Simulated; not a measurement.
# B12, a composed functional: a self-consistent calculation at fixed positions

Program: an electronic-structure code (development build), plane waves with its own PAW datasets. The cell is a slab in vacuum. It was generated, and needn't be a real material.

## Input

Lengths are in Å, energies in eV and positions fractional. Keys for the starting density, mixing and convergence are left out.

```yaml
crystal:
  lattice:
    - [3.995355, 0.0, 0.0]
    - [-0.032325, 2.791926, 0.0]
    - [0.0, 0.0, 19.28431]
  atoms:
    - { symbol: B, position: [0.255407, 0.256107, 0.039727] }
    - { symbol: B, position: [0.727713, 0.723175, 0.110574] }
    - { symbol: B, position: [0.207822, 0.258537, 0.187364] }
    - { symbol: B, position: [0.678643, 0.745923, 0.26381] }
    - { symbol: B, position: [0.159514, 0.254313, 0.33811] }
    - { symbol: B, position: [0.6296, 0.744296, 0.413017] }
    - { symbol: B, position: [0.49529, 0.771839, 0.037434] }
    - { symbol: B, position: [0.978723, 0.267947, 0.114235] }
    - { symbol: B, position: [0.431168, 0.749701, 0.184994] }
    - { symbol: B, position: [0.919825, 0.23591, 0.26437] }
    - { symbol: B, position: [0.424538, 0.728885, 0.340418] }
    - { symbol: B, position: [0.866628, 0.233949, 0.412281] }
kpoints:
  mp_grid: { grid: [5, 6, 1], shift: [0.0, 0.0, 0.0] }
magnetization:
  spin_polarized: false
scf:
  occupations: { method: fermi_dirac }
  lower_state_search: "off"
hamiltonian:
  pseudopotentials: { kind: paw }
  xc: { exchange: r2scan, correlation: pbe }
basis:
  ecutwfc: 500
```

## Result

- Free energy: -1865.3104 eV per cell, -155.4425 eV per atom (its zero depends on the PAW datasets)
- Energy extrapolated to zero smearing: -1865.2475 eV per cell
- Valence electrons: 36
- k-points at the start of the run: 16
- Spin: not polarised

Electrons near each atom are the smooth valence density's integral over a sphere (radii in Å: B 1.15). The spheres may overlap, only waves up to 11 Å⁻¹ are summed, and the values aren't ionic charges.

| Atom | Electrons |
|---|---|
| B 1 | 2.91 |
| B 2 | 3.23 |
| B 3 | 3.31 |
| B 4 | 3.15 |
| B 5 | 3.13 |
| B 6 | 3.12 |
| B 7 | 3.03 |
| B 8 | 3.27 |
| B 9 | 3.19 |
| B 10 | 3.19 |
| B 11 | 3.31 |
| B 12 | 2.90 |

Long-wave Fourier components of the smooth valence density, as its integral over the cell times exp(-iG·r), in electrons:

| h k l | d, Å | Re | Im |
|---|---|---|---|
| 0 0 1 | 19.284 | 3.82 | -24.6 |
| 0 0 2 | 9.642 | -3.50 | -1.17 |
| 0 0 3 | 6.428 | 3.14 | -6.57 |
| 0 0 4 | 4.821 | -3.21 | -2.12 |
| 1 0 0 | 3.995 | -1.48 | 0.52 |
| 1 0 1 | 3.912 | -0.42 | -2.42 |
| 1 0 -1 | 3.912 | -1.32 | -2.89 |
| 0 0 5 | 3.857 | 1.75 | -1.67 |
| 1 0 2 | 3.691 | -2.58 | -0.04 |
| 1 0 -2 | 3.691 | 0.05 | 0.64 |
| 1 0 3 | 3.393 | -0.13 | -1.09 |
| 1 0 -3 | 3.393 | -2.89 | -1.94 |
| 0 0 6 | 3.214 | -1.56 | -2.13 |
| 1 0 4 | 3.076 | -2.27 | -0.46 |

This state isn't known to be the ground state.
